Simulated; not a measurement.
# Mg15O16, PBE +U: a self-consistent calculation at fixed positions

Program: an electronic-structure code (development build), plane waves with its own PAW datasets. The cell is a crystal's, with a point defect. It was generated, and needn't be a real material.

## Input

Lengths are in Å, energies in eV and positions fractional. Keys for the starting density, mixing and convergence are left out.

```yaml
crystal:
  lattice:
    - [-4.23265139, 4.23265139, 4.23265139]
    - [4.23265139, -4.23265139, 4.23265139]
    - [4.23265139, 4.23265139, -4.23265139]
  atoms:
    - { symbol: Mg, position: [0.0, 0.25, 0.75] }
    - { symbol: Mg, position: [0.0, 0.5, 0.5] }
    - { symbol: Mg, position: [0.0, 0.75, 0.25] }
    - { symbol: Mg, position: [0.25, 0.0, 0.75] }
    - { symbol: Mg, position: [0.25, 0.25, 0.5] }
    - { symbol: Mg, position: [0.25, 0.5, 0.25] }
    - { symbol: Mg, position: [0.25, 0.75, 0.0] }
    - { symbol: Mg, position: [0.5, 0.0, 0.5] }
    - { symbol: Mg, position: [0.5, 0.25, 0.25] }
    - { symbol: Mg, position: [0.5, 0.5, 0.0] }
    - { symbol: Mg, position: [0.5, 0.75, 0.75] }
    - { symbol: Mg, position: [0.75, 0.0, 0.25] }
    - { symbol: Mg, position: [0.75, 0.25, 0.0] }
    - { symbol: Mg, position: [0.75, 0.5, 0.75] }
    - { symbol: Mg, position: [0.75, 0.75, 0.5] }
    - { symbol: O, position: [0.5, 0.5, 0.5] }
    - { symbol: O, position: [0.5, 0.75, 0.25] }
    - { symbol: O, position: [0.5, 0.0, 0.0] }
    - { symbol: O, position: [0.5, 0.25, 0.75] }
    - { symbol: O, position: [0.75, 0.5, 0.25] }
    - { symbol: O, position: [0.75, 0.75, 0.0] }
    - { symbol: O, position: [0.75, 0.0, 0.75] }
    - { symbol: O, position: [0.75, 0.25, 0.5] }
    - { symbol: O, position: [0.0, 0.5, 0.0] }
    - { symbol: O, position: [0.0, 0.75, 0.75] }
    - { symbol: O, position: [0.0, 0.0, 0.5] }
    - { symbol: O, position: [0.0, 0.25, 0.25] }
    - { symbol: O, position: [0.25, 0.5, 0.75] }
    - { symbol: O, position: [0.25, 0.75, 0.5] }
    - { symbol: O, position: [0.25, 0.0, 0.25] }
    - { symbol: O, position: [0.25, 0.25, 0.0] }
kpoints:
  mp_grid: { grid: [3, 3, 3], shift: [0.5, 0.5, 0.5] }
magnetization:
  spin_polarized: true
  initial_magnetization: 2.0
scf:
  occupations: { method: gaussian, width: 0.0699 }
hamiltonian:
  pseudopotentials: { kind: paw }
  xc: pbe
  hubbard:
    projectors: all-electron-ortho-atomic
    sites: [{ species: O, l: p, u_eff: 8.43 }]
basis:
  ecutwfc: 420
```

## Result

- Free energy: -37945.3101 eV per cell, -1224.0423 eV per atom (its zero depends on the PAW datasets)
- Energy extrapolated to zero smearing: -37945.3101 eV per cell
- Valence electrons: 246
- k-points at the start of the run: 14 (the crystal's symmetry wasn't imposed)
- Spin: collinear

Electrons near each atom are the smooth valence density's integral over a sphere (radii in Å: Mg 1.40, O 0.95). The spheres may overlap, only waves up to 11 Å⁻¹ are summed, and the values aren't ionic charges. The spin moments are the program's own, from other spheres that don't overlap.

| Atom | Electrons | Spin moment, μB |
|---|---|---|
| Mg 1 | 9.60 | 0.00 |
| Mg 2 | 9.52 | 0.02 |
| Mg 3 | 9.60 | 0.00 |
| Mg 4 | 9.58 | 0.00 |
| Mg 5 | 9.58 | 0.00 |
| Mg 6 | 9.58 | 0.00 |
| Mg 7 | 9.58 | 0.00 |
| Mg 8 | 9.61 | 0.00 |
| Mg 9 | 9.60 | 0.00 |
| Mg 10 | 9.61 | 0.00 |
| Mg 11 | 9.60 | 0.00 |
| Mg 12 | 9.58 | 0.00 |
| Mg 13 | 9.58 | 0.00 |
| Mg 14 | 9.58 | 0.00 |
| Mg 15 | 9.58 | 0.00 |
| O 16 | 5.88 | 0.00 |
| O 17 | 5.88 | 0.00 |
| O 18 | 5.88 | 0.00 |
| O 19 | 5.88 | 0.00 |
| O 20 | 5.88 | 0.01 |
| O 21 | 5.83 | 0.01 |
| O 22 | 5.83 | 0.01 |
| O 23 | 5.88 | 0.01 |
| O 24 | 5.88 | 0.00 |
| O 25 | 5.55 | 0.81 |
| O 26 | 5.88 | 0.00 |
| O 27 | 5.55 | 0.81 |
| O 28 | 5.88 | 0.01 |
| O 29 | 5.88 | 0.01 |
| O 30 | 5.83 | 0.01 |
| O 31 | 5.83 | 0.01 |

Long-wave Fourier components of the smooth valence density, as the integral over the cell of the density times exp(-iG·r), in electrons:

| h k l | d, Å | Re | Im |
|---|---|---|---|
| 0 0 1 | 5.986 | -8.47 | 0.00 |
| 0 1 0 | 5.986 | -8.47 | 0.00 |
| 0 1 -1 | 5.986 | -9.40 | 0.00 |
| 1 0 0 | 5.986 | -9.40 | 0.00 |
| 1 0 -1 | 5.986 | -8.47 | 0.00 |
| 1 -1 0 | 5.986 | -8.47 | 0.00 |
| 1 1 -1 | 4.233 | -8.74 | 0.00 |
| 1 -1 1 | 4.233 | -8.74 | 0.00 |
| 1 -1 -1 | 4.233 | -7.14 | 0.00 |
| 0 1 1 | 3.456 | -6.86 | 0.00 |
| 0 1 -2 | 3.456 | -7.56 | 0.00 |
| 0 2 -1 | 3.456 | -7.56 | 0.00 |
| 1 0 1 | 3.456 | -7.56 | 0.00 |
| 1 0 -2 | 3.456 | -6.86 | 0.00 |

This state isn't known to be the ground state.
